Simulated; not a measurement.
# Cu3TaSe4, PBE +U: a self-consistent calculation at fixed positions

Program: an electronic-structure code (development build), plane waves with its own PAW datasets. The cell is a known structure type with other elements put in, at an estimated volume. It was generated, and needn't be a real material.

## Input

Lengths are in Å, energies in eV and positions fractional. Keys for the starting density, mixing and convergence are left out.

```yaml
crystal:
  lattice:
    - [5.654952, 0.0, 0.0]
    - [0.0, 5.654952, 0.0]
    - [0.0, 0.0, 5.654952]
  atoms:
    - { symbol: Cu, position: [0.0, 0.5, 0.5] }
    - { symbol: Cu, position: [0.5, 0.0, 0.5] }
    - { symbol: Cu, position: [0.5, 0.5, 0.0] }
    - { symbol: Ta, position: [0.5, 0.5, 0.5] }
    - { symbol: Se, position: [0.2554, 0.2554, 0.2554] }
    - { symbol: Se, position: [0.2554, 0.7446, 0.7446] }
    - { symbol: Se, position: [0.7446, 0.7446, 0.2554] }
    - { symbol: Se, position: [0.7446, 0.2554, 0.7446] }
kpoints:
  mp_grid: { grid: [3, 3, 3], shift: [0.0, 0.0, 0.0] }
magnetization:
  spin_polarized: false
scf:
  occupations: { method: fermi_dirac }
  lower_state_search: "off"
hamiltonian:
  pseudopotentials: { kind: paw }
  xc: pbe
  hubbard:
    projectors: all-electron-ortho-atomic
    sites: [{ species: Ta, l: d, u_eff: 7.51 }]
total_charge: 2
basis:
  ecutwfc: 420
```

## Result

- Free energy: -51695.5708 eV per cell, -6461.9464 eV per atom (its zero depends on the PAW datasets)
- Energy extrapolated to zero smearing: -51695.4403 eV per cell
- Valence electrons: 132
- k-points at the start of the run: 4
- Spin: not polarised

Electrons near each atom are the smooth valence density's integral over a sphere (radii in Å: Cu 1.40, Ta 1.40, Se 1.40). The spheres may overlap, only waves up to 11 Å⁻¹ are summed, and the values aren't ionic charges.

| Atom | Electrons |
|---|---|
| Cu 1 | 18.51 |
| Cu 2 | 18.51 |
| Cu 3 | 18.51 |
| Ta 4 | 11.31 |
| Se 5 | 15.04 |
| Se 6 | 15.04 |
| Se 7 | 15.04 |
| Se 8 | 15.04 |

Eigenvalues of the Hubbard occupation matrices (for one spin):

- Ta 4 5d: 0.33 0.33 0.41 0.41 0.41

Long-wave Fourier components of the smooth valence density, as its integral over the cell times exp(-iG·r), in electrons:

| h k l | d, Å | Re | Im |
|---|---|---|---|
| 0 0 1 | 5.655 | -29.6 | 0.00 |
| 0 1 0 | 5.655 | -29.6 | 0.00 |
| 1 0 0 | 5.655 | -29.6 | 0.00 |
| 0 1 1 | 3.999 | -7.52 | 0.00 |
| 0 1 -1 | 3.999 | -7.52 | 0.00 |
| 1 0 1 | 3.999 | -7.52 | 0.00 |
| 1 0 -1 | 3.999 | -7.52 | 0.00 |
| 1 1 0 | 3.999 | -7.52 | 0.00 |
| 1 -1 0 | 3.999 | -7.52 | 0.00 |
| 1 1 1 | 3.265 | 38.0 | 45.5 |
| 1 1 -1 | 3.265 | 38.0 | -45.5 |
| 1 -1 1 | 3.265 | 38.0 | -45.5 |
| 1 -1 -1 | 3.265 | 38.0 | 45.5 |
| 0 0 2 | 2.828 | 6.79 | 0.00 |

This state isn't known to be the ground state.
